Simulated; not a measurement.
# Pr4Cu4S8, a composed functional: a self-consistent calculation at fixed positions

Program: an electronic-structure code (development build), plane waves with its own PAW datasets. The cell matches entry 1531685 of the Crystallography Open Database, at 0.997 times its volume per atom.

## Input

Lengths are in Å, energies in eV and positions fractional. Keys for the starting density, mixing and convergence are left out.

```yaml
crystal:
  lattice:
    - [6.551072, 0.0, 0.0]
    - [0.0, 7.218148, 0.0]
    - [-1.036251, 0.0, 6.782985]
  atoms:
    - { symbol: Pr, position: [0.80755, 0.05263, 0.19761] }
    - { symbol: Pr, position: [0.19245, 0.55263, 0.30239] }
    - { symbol: Pr, position: [0.19245, 0.94737, 0.80239] }
    - { symbol: Pr, position: [0.80755, 0.44737, 0.69761] }
    - { symbol: Cu, position: [0.4135, 0.1558, 0.4372] }
    - { symbol: Cu, position: [0.5865, 0.6558, 0.0628] }
    - { symbol: Cu, position: [0.5865, 0.8442, 0.5628] }
    - { symbol: Cu, position: [0.4135, 0.3442, 0.9372] }
    - { symbol: S, position: [0.4116, 0.6161, 0.7196] }
    - { symbol: S, position: [0.5884, 0.1161, 0.7804] }
    - { symbol: S, position: [0.5884, 0.3839, 0.2804] }
    - { symbol: S, position: [0.4116, 0.8839, 0.2196] }
    - { symbol: S, position: [0.0832, 0.2279, 0.5008] }
    - { symbol: S, position: [0.9168, 0.7279, 0.9992] }
    - { symbol: S, position: [0.9168, 0.7721, 0.4992] }
    - { symbol: S, position: [0.0832, 0.2721, 0.0008] }
kpoints:
  mp_grid: { grid: [3, 3, 3], shift: [0.5, 0.5, 0.5] }
magnetization:
  spin_polarized: false
scf:
  occupations: { method: fermi_dirac, width: 0.0495 }
  lower_state_search: standard
hamiltonian:
  pseudopotentials: { kind: paw }
  xc: { exchange: r2scan, correlation: pbesol }
basis:
  ecutwfc: 500
```

## Result

- Free energy: -61669.3581 eV per cell, -3854.3349 eV per atom (its zero depends on the PAW datasets)
- Energy extrapolated to zero smearing: -61669.2562 eV per cell
- Valence electrons: 176
- k-points at the start of the run: 10
- Spin: not polarised

Electrons near each atom are the smooth valence density's integral over a sphere (radii in Å: Pr 1.40, Cu 1.40, S 1.32). The spheres may overlap, only waves up to 11 Å⁻¹ are summed, and the values aren't ionic charges.

| Atom | Electrons |
|---|---|
| Pr 1 | 10.34 |
| Pr 2 | 10.34 |
| Pr 3 | 10.34 |
| Pr 4 | 10.34 |
| Cu 5 | 18.59 |
| Cu 6 | 18.59 |
| Cu 7 | 18.59 |
| Cu 8 | 18.59 |
| S 9 | 5.49 |
| S 10 | 5.49 |
| S 11 | 5.49 |
| S 12 | 5.49 |
| S 13 | 5.51 |
| S 14 | 5.51 |
| S 15 | 5.51 |
| S 16 | 5.51 |

Long-wave Fourier components of the smooth valence density, as its integral over the cell times exp(-iG·r), in electrons:

| h k l | d, Å | Re | Im |
|---|---|---|---|
| 1 0 0 | 6.476 | -45.7 | 0.00 |
| 0 1 1 | 4.943 | -23.9 | 0.00 |
| 0 1 -1 | 4.943 | -23.9 | 0.00 |
| 1 1 0 | 4.820 | -20.9 | 0.00 |
| 1 -1 0 | 4.820 | 20.9 | 0.00 |
| 1 1 -1 | 4.156 | 15.1 | 0.00 |
| 1 -1 -1 | 4.156 | 15.1 | 0.00 |
| 1 1 1 | 3.736 | 39.2 | 0.00 |
| 1 -1 1 | 3.736 | 39.2 | 0.00 |
| 0 2 0 | 3.609 | -13.7 | 0.00 |
| 0 0 2 | 3.392 | 23.5 | 0.00 |
| 2 0 0 | 3.238 | 21.0 | 0.00 |
| 1 0 -2 | 3.210 | -56.7 | 0.00 |
| 0 2 1 | 3.186 | -23.9 | 0.00 |

This state isn't known to be the ground state.
